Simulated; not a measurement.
# Cd2Hg2O4, PBEsol: a self-consistent calculation at fixed positions

Program: an electronic-structure code (development build), plane waves with its own PAW datasets. The cell is a crystal's, with a point defect. It was generated, and needn't be a real material.

## Input

Lengths are in Å, energies in eV and positions fractional. Keys for the starting density, mixing and convergence are left out.

```yaml
crystal:
  lattice:
    - [2.991717, 5.168212, 0.077828]
    - [2.866919, -1.65124, 0.017117]
    - [-2.867039, -1.807809, -5.627484]
  atoms:
    - { symbol: Cd, position: [0.007529, 0.98679, 0.986534] }
    - { symbol: Cd, position: [0.501664, 0.476019, 0.000804] }
    - { symbol: Hg, position: [0.507282, 0.99502, 0.526385] }
    - { symbol: O, position: [0.985161, 0.499091, 0.48796] }
    - { symbol: Hg, position: [0.270768, 0.629866, 0.199762] }
    - { symbol: O, position: [0.765024, 0.130397, 0.22113] }
    - { symbol: O, position: [0.248782, 0.91541, 0.796844] }
    - { symbol: O, position: [0.738707, 0.384241, 0.797838] }
kpoints:
  mp_grid: { grid: [4, 6, 3], shift: [0.0, 0.5, 0.0] }
magnetization:
  spin_polarized: false
scf:
  occupations: { method: gaussian, width: 0.0232 }
  lower_state_search: "off"
hamiltonian:
  pseudopotentials: { kind: paw }
  xc: pbesol
basis:
  ecutwfc: 420
```

## Result

- Free energy: -45926.9164 eV per cell, -5740.8646 eV per atom (its zero depends on the PAW datasets)
- Energy extrapolated to zero smearing: -45926.9157 eV per cell
- Valence electrons: 104
- k-points at the start of the run: 36
- Spin: not polarised

Electrons near each atom are the smooth valence density's integral over a sphere (radii in Å: Cd 1.40, Hg 1.40, O 0.95). The spheres may overlap, only waves up to 11 Å⁻¹ are summed, and the values aren't ionic charges.

| Atom | Electrons |
|---|---|
| Cd 1 | 19.55 |
| Cd 2 | 19.21 |
| Hg 3 | 19.90 |
| O 4 | 5.24 |
| Hg 5 | 20.31 |
| O 6 | 5.44 |
| O 7 | 5.48 |
| O 8 | 5.76 |

Long-wave Fourier components of the smooth valence density, as its integral over the cell times exp(-iG·r), in electrons:

| h k l | d, Å | Re | Im |
|---|---|---|---|
| 0 0 1 | 5.580 | 22.0 | -7.38 |
| 1 0 -1 | 5.298 | 20.8 | -5.73 |
| 1 0 0 | 5.232 | -13.3 | -10.7 |
| 0 1 0 | 3.180 | 3.33 | 4.97 |
| 1 0 -2 | 3.179 | -1.08 | -1.27 |
| 0 1 -1 | 3.164 | -16.7 | -8.78 |
| 1 0 1 | 3.136 | -0.17 | -4.88 |
| 2 0 -1 | 2.986 | -1.69 | -10.3 |
| 1 1 -1 | 2.897 | 31.7 | 11.5 |
| 1 -1 0 | 2.891 | -5.50 | 2.13 |
| 0 0 2 | 2.790 | 20.3 | -4.85 |
| 2 0 -2 | 2.649 | 55.4 | -6.24 |
| 2 0 0 | 2.616 | 16.5 | 1.30 |
| 1 -1 -1 | 2.583 | 17.2 | -7.09 |

This state isn't known to be the ground state.
